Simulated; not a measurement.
# OsBr4, PBE: a self-consistent calculation at fixed positions

Program: an electronic-structure code (development build), plane waves with its own PAW datasets. The system is an isolated atom, molecule or cluster in a periodic box.

## Input

Lengths are in Å, energies in eV and positions fractional. Keys for the starting density, mixing and convergence are left out.

```yaml
crystal:
  lattice:
    - [10.183221, 0.0, 0.0]
    - [0.0, 10.183221, 0.0]
    - [0.0, 0.0, 10.183221]
  atoms:
    - { symbol: Os, position: [0.5, 0.5, 0.5] }
    - { symbol: Br, position: [0.638905336, 0.638905336, 0.638905336] }
    - { symbol: Br, position: [0.638905336, 0.361094664, 0.361094664] }
    - { symbol: Br, position: [0.361094664, 0.638905336, 0.361094664] }
    - { symbol: Br, position: [0.361094664, 0.361094664, 0.638905336] }
kpoints:
  mp_grid: { grid: [1, 1, 1], shift: [0.0, 0.0, 0.0] }
magnetization:
  spin_polarized: false
scf:
  occupations: { method: fermi_dirac }
  lower_state_search: "off"
hamiltonian:
  pseudopotentials: { kind: paw }
  xc: pbe
basis:
  ecutwfc: 420
```

## Result

- Free energy: -22516.4581 eV per cell, -4503.2916 eV per atom (its zero depends on the PAW datasets)
- Energy extrapolated to zero smearing: -22516.4149 eV per cell
- Valence electrons: 44
- k-points at the start of the run: 1
- Spin: not polarised

Electrons near each atom are the smooth valence density's integral over a sphere (radii in Å: Os 1.40, Br 1.40). The spheres may overlap, only waves up to 11 Å⁻¹ are summed, and the values aren't ionic charges.

| Atom | Electrons |
|---|---|
| Os 1 | 14.56 |
| Br 2 | 6.01 |
| Br 3 | 6.01 |
| Br 4 | 6.01 |
| Br 5 | 6.01 |

Long-wave Fourier components of the smooth valence density, as its integral over the cell times exp(-iG·r), in electrons:

| h k l | d, Å | Re | Im |
|---|---|---|---|
| 0 0 1 | 10.183 | -31.7 | 0.00 |
| 0 1 0 | 10.183 | -31.7 | 0.00 |
| 1 0 0 | 10.183 | -31.7 | 0.00 |
| 0 1 1 | 7.201 | 24.0 | 0.00 |
| 0 1 -1 | 7.201 | 24.0 | 0.00 |
| 1 0 1 | 7.201 | 24.0 | 0.00 |
| 1 0 -1 | 7.201 | 24.0 | 0.00 |
| 1 1 0 | 7.201 | 24.0 | 0.00 |
| 1 -1 0 | 7.201 | 24.0 | 0.00 |
| 1 1 1 | 5.879 | -19.2 | -9.81 |
| 1 1 -1 | 5.879 | -19.2 | 9.81 |
| 1 -1 1 | 5.879 | -19.2 | 9.81 |
| 1 -1 -1 | 5.879 | -19.2 | -9.81 |
| 0 0 2 | 5.092 | 9.33 | 0.00 |

This state isn't known to be the ground state.
